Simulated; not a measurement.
# Si2S2Zr2Bi2F2O2, a composed functional: a self-consistent calculation at fixed positions

Program: an electronic-structure code (development build), plane waves with its own PAW datasets. The cell is a stack of two films. It was generated, and needn't be a real material.

## Input

Lengths are in Å, energies in eV and positions fractional. Keys for the starting density, mixing and convergence are left out.

```yaml
crystal:
  lattice:
    - [3.72035, 0.028769, -0.052656]
    - [0.028769, 3.608153, -0.00664]
    - [-0.211152, -0.026626, 14.564368]
  atoms:
    - { symbol: Si, position: [0.877969, 0.908047, 0.441818] }
    - { symbol: Si, position: [0.291589, 0.394483, 0.4514] }
    - { symbol: S, position: [0.825708, 0.294708, 0.221847] }
    - { symbol: S, position: [0.337106, 0.827318, 0.110598] }
    - { symbol: Zr, position: [0.834245, 0.277521, 0.058337] }
    - { symbol: Zr, position: [0.364736, 0.805123, 0.318175] }
    - { symbol: Bi, position: [0.609113, 0.708208, 0.870123] }
    - { symbol: Bi, position: [0.061328, 0.197342, 0.667596] }
    - { symbol: F, position: [0.491397, 0.720748, 0.597422] }
    - { symbol: F, position: [0.976785, 0.262032, 0.939726] }
    - { symbol: O, position: [0.415352, 0.174153, 0.784529] }
    - { symbol: O, position: [0.051453, 0.736741, 0.769476] }
kpoints:
  mp_grid: { grid: [5, 5, 2], shift: [0.0, 0.5, 0.5] }
magnetization:
  spin_polarized: false
scf:
  occupations: { method: fermi_dirac, width: 0.0643 }
  lower_state_search: "off"
hamiltonian:
  pseudopotentials: { kind: paw }
  xc: { exchange: { pbe: 0.6, b88: 0.4 }, correlation: pbe }
basis:
  ecutwfc: 420
```

## Result

- Free energy: -39041.6825 eV per cell, -3253.4735 eV per atom (its zero depends on the PAW datasets)
- Energy extrapolated to zero smearing: -39041.6379 eV per cell
- Valence electrons: 100
- k-points at the start of the run: 25
- Spin: not polarised

Electrons near each atom are the smooth valence density's integral over a sphere (radii in Å: Si 1.40, S 1.32, Zr 1.40, Bi 1.40, F 0.96, O 0.95). The spheres may overlap, only waves up to 11 Å⁻¹ are summed, and the values aren't ionic charges.

| Atom | Electrons |
|---|---|
| Si 1 | 3.52 |
| Si 2 | 3.51 |
| S 3 | 5.44 |
| S 4 | 5.43 |
| Zr 5 | 10.57 |
| Zr 6 | 10.09 |
| Bi 7 | 12.77 |
| Bi 8 | 12.65 |
| F 9 | 6.63 |
| F 10 | 6.86 |
| O 11 | 5.67 |
| O 12 | 5.64 |

Long-wave Fourier components of the smooth valence density, as its integral over the cell times exp(-iG·r), in electrons:

| h k l | d, Å | Re | Im |
|---|---|---|---|
| 0 0 1 | 14.560 | 9.76 | 14.7 |
| 0 0 2 | 7.280 | -9.13 | 1.85 |
| 0 0 3 | 4.853 | 7.11 | -0.18 |
| 1 0 0 | 3.719 | 1.25 | -0.64 |
| 0 0 4 | 3.640 | -10.7 | -7.08 |
| 1 0 -1 | 3.628 | 3.13 | 9.13 |
| 0 1 0 | 3.608 | 2.87 | 0.04 |
| 1 0 1 | 3.579 | 5.17 | 16.3 |
| 0 1 -1 | 3.505 | -4.81 | -7.35 |
| 0 1 1 | 3.499 | -1.75 | -7.52 |
| 1 0 -2 | 3.351 | 3.56 | 18.4 |
| 1 0 2 | 3.274 | 0.39 | 0.51 |
| 0 1 -2 | 3.237 | 7.91 | -3.20 |
| 0 1 2 | 3.228 | -17.2 | -6.45 |

This state isn't known to be the ground state.
